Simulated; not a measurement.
# Li2Cd2Ga2O6, PBE: a self-consistent calculation at fixed positions

Program: an electronic-structure code (development build), plane waves with its own PAW datasets. The cell is a known structure type with other elements put in, then strained and with its atoms displaced. It was generated, and needn't be a real material.

## Input

Lengths are in Å, energies in eV and positions fractional. Keys for the starting density, mixing and convergence are left out.

```yaml
crystal:
  lattice:
    - [5.569848, -0.058336, 0.16467]
    - [2.681927, 4.648564, -0.046546]
    - [2.365325, 1.511204, 6.424633]
  atoms:
    - { symbol: Li, position: [0.744791, 0.131448, 0.16023] }
    - { symbol: Li, position: [0.267599, 0.851637, 0.83542] }
    - { symbol: Cd, position: [0.359793, 0.714002, 0.356218] }
    - { symbol: Cd, position: [0.649776, 0.273755, 0.642539] }
    - { symbol: Ga, position: [0.074683, 0.4122, 0.257771] }
    - { symbol: Ga, position: [0.934705, 0.601749, 0.72933] }
    - { symbol: O, position: [0.119585, 0.689537, 0.219264] }
    - { symbol: O, position: [0.893619, 0.304912, 0.793595] }
    - { symbol: O, position: [0.349401, 0.091225, 0.25478] }
    - { symbol: O, position: [0.6713, 0.898593, 0.756448] }
    - { symbol: O, position: [0.255045, 0.576716, 0.655076] }
    - { symbol: O, position: [0.737308, 0.427751, 0.334892] }
kpoints:
  mp_grid: { grid: [4, 4, 3], shift: [0.0, 0.0, 0.0] }
magnetization:
  spin_polarized: false
scf:
  occupations: { method: tetrahedron }
  lower_state_search: "off"
hamiltonian:
  pseudopotentials: { kind: paw }
  xc: pbe
total_charge: -1
basis:
  ecutwfc: 420
```

## Result

- Free energy: -27873.9933 eV per cell, -2322.8328 eV per atom (its zero depends on the PAW datasets)
- Valence electrons: 109
- k-points at the start of the run: 26
- Spin: not polarised

Electrons near each atom are the smooth valence density's integral over a sphere (radii in Å: Li 1.40, Cd 1.40, Ga 1.40, O 0.95). The spheres may overlap, only waves up to 11 Å⁻¹ are summed, and the values aren't ionic charges.

| Atom | Electrons |
|---|---|
| Li 1 | 2.66 |
| Li 2 | 2.60 |
| Cd 3 | 20.00 |
| Cd 4 | 19.72 |
| Ga 5 | 15.05 |
| Ga 6 | 15.59 |
| O 7 | 5.97 |
| O 8 | 5.86 |
| O 9 | 5.91 |
| O 10 | 6.01 |
| O 11 | 6.02 |
| O 12 | 5.94 |

Long-wave Fourier components of the smooth valence density, as its integral over the cell times exp(-iG·r), in electrons:

| h k l | d, Å | Re | Im |
|---|---|---|---|
| 0 0 1 | 6.391 | -25.3 | -0.45 |
| 1 0 0 | 4.722 | 0.64 | 0.08 |
| 0 1 0 | 4.575 | -25.5 | 1.01 |
| 1 1 1 | 4.533 | -31.4 | -1.05 |
| 1 0 1 | 4.312 | -19.4 | 1.86 |
| 1 1 0 | 4.302 | 10.3 | 2.07 |
| 0 1 1 | 4.154 | 20.6 | 0.94 |
| 1 0 -1 | 3.432 | 40.5 | -1.46 |
| 0 1 -1 | 3.399 | 1.25 | -2.08 |
| 1 1 2 | 3.292 | 42.2 | -0.35 |
| 0 0 2 | 3.196 | -48.3 | -0.50 |
| 1 1 -1 | 3.038 | -1.73 | -0.74 |
| 1 0 2 | 2.992 | 1.02 | -1.60 |
| 0 1 2 | 2.922 | -5.17 | -0.58 |

This state isn't known to be the ground state.
